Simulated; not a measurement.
# MnLaS2, PBE +U with spin-orbit coupling: a self-consistent calculation at fixed positions

Program: an electronic-structure code (development build), plane waves with its own PAW datasets. The cell is a known structure type with other elements put in, at an estimated volume. It was generated, and needn't be a real material.

## Input

Lengths are in Å, energies in eV and positions fractional. Keys for the starting density, mixing and convergence are left out.

```yaml
crystal:
  lattice:
    - [0.0, -1.89644165, 3.13661539]
    - [0.9424836, -3.5421181, 0.0]
    - [7.12737387, 0.0, 0.0]
  atoms:
    - { symbol: Mn, position: [0.0, 0.0, 0.0], spin: 4.5, spin_axis: [0.39905, -0.85929, -0.31997] }
    - { symbol: La, position: [0.5, 0.0, 0.5] }
    - { symbol: S, position: [0.264, 0.472, 0.792] }
    - { symbol: S, position: [0.736, 0.528, 0.208] }
kpoints:
  mp_grid: { grid: [6, 6, 3], shift: [0.0, 0.5, 0.5] }
magnetization:
  noncollinear: true
  spin_orbit: true
scf:
  occupations: { method: fermi_dirac }
hamiltonian:
  pseudopotentials: { kind: paw_fr }
  xc: pbe
  hubbard:
    projectors: all-electron-ortho-atomic
    sites: [{ species: Mn, l: d, u_eff: 1.24 }]
basis:
  ecutwfc: 420
```

## Result

- Free energy: -11962.9393 eV per cell, -2990.7348 eV per atom (its zero depends on the PAW datasets)
- Energy extrapolated to zero smearing: -11962.9155 eV per cell
- Valence electrons: 38
- k-points at the start of the run: 54
- Spin: spinor wavefunctions
- Total spin moment of the cell: about (1.9, -4.0, -1.5) μB

Electrons near each atom are the smooth valence density's integral over a sphere (radii in Å: Mn 1.40, La 1.40, S 1.32). The spheres may overlap, only waves up to 11 Å⁻¹ are summed, and the values aren't ionic charges. The spin moments are the program's own, under a smooth weight round each atom that overlaps its neighbours', so an atom can show some of a neighbour's spin and they needn't add up to the total.

| Atom | Electrons | Spin moment (x, y, z), μB |
|---|---|---|
| Mn 1 | 14.06 | 1.60, -3.45, -1.28 |
| La 2 | 8.33 | 0.00, 0.00, 0.00 |
| S 3 | 5.50 | 0.05, -0.11, -0.04 |
| S 4 | 5.50 | 0.05, -0.11, -0.04 |

Eigenvalues of the Hubbard occupation matrices (spin and orbital together):

- Mn 1 3d: 0.06 0.07 0.08 0.15 0.15 0.98 0.98 0.99 0.99 0.99

Long-wave Fourier components of the smooth valence density, as its integral over the cell times exp(-iG·r), in electrons:

| h k l | d, Å | Re | Im |
|---|---|---|---|
| 0 0 1 | 6.806 | 7.65 | 0.00 |
| 0 0 2 | 3.403 | 10.3 | 0.00 |
| 0 1 1 | 3.137 | 5.78 | 0.00 |
| 1 0 0 | 3.137 | 5.77 | 0.00 |
| 1 1 0 | 3.137 | 5.77 | 0.00 |
| 0 1 0 | 3.031 | 9.11 | 0.00 |
| 1 0 -1 | 3.031 | 9.11 | 0.00 |
| 1 1 1 | 3.031 | 9.11 | 0.00 |
| 0 1 2 | 2.696 | 17.0 | 0.00 |
| 1 0 1 | 2.696 | 17.0 | 0.00 |
| 1 1 -1 | 2.696 | 17.0 | 0.00 |
| 0 1 -1 | 2.506 | 4.87 | 0.00 |
| 1 0 -2 | 2.506 | 4.87 | 0.00 |
| 1 1 2 | 2.506 | 4.87 | 0.00 |

This state isn't known to be the ground state.
